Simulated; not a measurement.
# Ge2La2, PBEsol: a self-consistent calculation at fixed positions

Program: an electronic-structure code (development build), plane waves with its own PAW datasets. The cell is a known structure type with other elements put in, at an estimated volume, with no exact symmetry. It was generated, and needn't be a real material.

## Input

Lengths are in Å, energies in eV and positions fractional. Keys for the starting density, mixing and convergence are left out.

```yaml
crystal:
  lattice:
    - [-4.1883374, -0.01366997, 0.0085032]
    - [-0.01604645, -4.82785574, 0.0023337]
    - [-0.00371542, 2.41118333, 5.71408116]
  atoms:
    - { symbol: Ge, position: [0.739558, 0.068322, 0.195045] }
    - { symbol: Ge, position: [0.230723, 0.921573, 0.886657] }
    - { symbol: La, position: [0.785599, 0.365636, 0.716353] }
    - { symbol: La, position: [0.240216, 0.655872, 0.32109] }
kpoints:
  mp_grid: { grid: [4, 4, 3], shift: [0.0, 0.0, 0.0] }
magnetization:
  spin_polarized: false
scf:
  occupations: { method: tetrahedron }
  lower_state_search: "off"
hamiltonian:
  pseudopotentials: { kind: paw }
  xc: pbesol
basis:
  ecutwfc: 420
```

## Result

- Free energy: -20832.4338 eV per cell, -5208.1084 eV per atom (its zero depends on the PAW datasets)
- Valence electrons: 50
- k-points at the start of the run: 26
- Spin: not polarised

Electrons near each atom are the smooth valence density's integral over a sphere (radii in Å: Ge 1.40, La 1.40). The spheres may overlap, only waves up to 11 Å⁻¹ are summed, and the values aren't ionic charges.

| Atom | Electrons |
|---|---|
| Ge 1 | 12.89 |
| Ge 2 | 12.85 |
| La 3 | 8.20 |
| La 4 | 8.17 |

Long-wave Fourier components of the smooth valence density, as its integral over the cell times exp(-iG·r), in electrons:

| h k l | d, Å | Re | Im |
|---|---|---|---|
| 0 0 1 | 5.715 | 8.48 | -2.98 |
| 0 1 0 | 4.449 | 12.7 | 1.21 |
| 0 1 -1 | 4.446 | 12.2 | 5.43 |
| 1 0 0 | 4.188 | 2.40 | -0.10 |
| 1 0 1 | 3.385 | 7.97 | -0.99 |
| 1 0 -1 | 3.372 | -7.26 | -5.47 |
| 1 1 0 | 3.061 | 14.8 | 0.34 |
| 1 1 -1 | 3.055 | -15.7 | -3.14 |
| 1 -1 1 | 3.042 | 15.8 | -2.73 |
| 1 -1 0 | 3.038 | -15.2 | -0.40 |
| 0 1 1 | 2.992 | 9.85 | -1.95 |
| 0 1 -2 | 2.990 | 8.94 | 2.16 |
| 0 0 2 | 2.858 | -11.6 | 4.75 |
| 1 1 1 | 2.443 | 18.9 | -2.83 |

This state isn't known to be the ground state.
